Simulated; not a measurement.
# Se4CdGa2, a composed functional: a self-consistent calculation at fixed positions

Program: an electronic-structure code (development build), plane waves with its own PAW datasets. The cell is a known structure type with other elements put in, then strained and with its atoms displaced. It was generated, and needn't be a real material.

## Input

Lengths are in Å, energies in eV and positions fractional. Keys for the starting density, mixing and convergence are left out.

```yaml
crystal:
  lattice:
    - [0.074462, 5.609336, 0.000924]
    - [5.720607, 0.074462, -0.038516]
    - [2.934042, 2.841024, -5.437966]
  atoms:
    - { symbol: Se, position: [0.389989, 0.356246, 0.779433] }
    - { symbol: Se, position: [0.627253, 0.146485, 0.240374] }
    - { symbol: Se, position: [0.87135, 0.857899, 0.77454] }
    - { symbol: Se, position: [0.109541, 0.585636, 0.267121] }
    - { symbol: Cd, position: [0.251463, 0.757972, 0.487913] }
    - { symbol: Ga, position: [0.733528, 0.241631, 0.514556] }
    - { symbol: Ga, position: [0.995281, 0.003887, 0.003762] }
kpoints:
  mp_grid: { grid: [4, 4, 4], shift: [0.5, 0.0, 0.5] }
magnetization:
  spin_polarized: false
scf:
  occupations: { method: fermi_dirac }
  lower_state_search: "off"
hamiltonian:
  pseudopotentials: { kind: paw }
  xc:
    exchange: { pbe: { weight: 1.0, kappa: 1.135, mu: 0.2661 } }
    correlation: lyp
basis:
  ecutwfc: 420
```

## Result

- Free energy: -37904.6808 eV per cell, -5414.9544 eV per atom (its zero depends on the PAW datasets)
- Energy extrapolated to zero smearing: -37904.6808 eV per cell
- Valence electrons: 110
- k-points at the start of the run: 32
- Spin: not polarised

Electrons near each atom are the smooth valence density's integral over a sphere (radii in Å: Se 1.40, Cd 1.40, Ga 1.40). The spheres may overlap, only waves up to 11 Å⁻¹ are summed, and the values aren't ionic charges.

| Atom | Electrons |
|---|---|
| Se 1 | 15.15 |
| Se 2 | 15.17 |
| Se 3 | 15.17 |
| Se 4 | 15.18 |
| Cd 5 | 18.95 |
| Ga 6 | 12.23 |
| Ga 7 | 12.11 |

Long-wave Fourier components of the smooth valence density, as its integral over the cell times exp(-iG·r), in electrons:

| h k l | d, Å | Re | Im |
|---|---|---|---|
| 0 0 1 | 5.419 | -13.2 | -0.84 |
| 0 1 1 | 5.086 | 9.54 | -4.64 |
| 0 1 0 | 5.030 | 9.05 | 1.69 |
| 1 0 0 | 4.982 | 9.62 | -3.35 |
| 1 0 1 | 4.979 | 7.71 | 5.38 |
| 1 1 1 | 4.058 | -15.9 | 3.11 |
| 1 -1 0 | 3.952 | -15.6 | -3.97 |
| 1 1 2 | 3.262 | 28.3 | -44.5 |
| 1 1 0 | 3.234 | 28.8 | 45.6 |
| 1 -1 -1 | 3.208 | 33.4 | -44.0 |
| 1 -1 1 | 3.179 | 40.5 | 45.1 |
| 0 1 2 | 3.073 | 7.05 | 3.83 |
| 1 0 -1 | 3.038 | 10.1 | 7.90 |
| 1 0 2 | 3.036 | 14.1 | -4.59 |

This state isn't known to be the ground state.
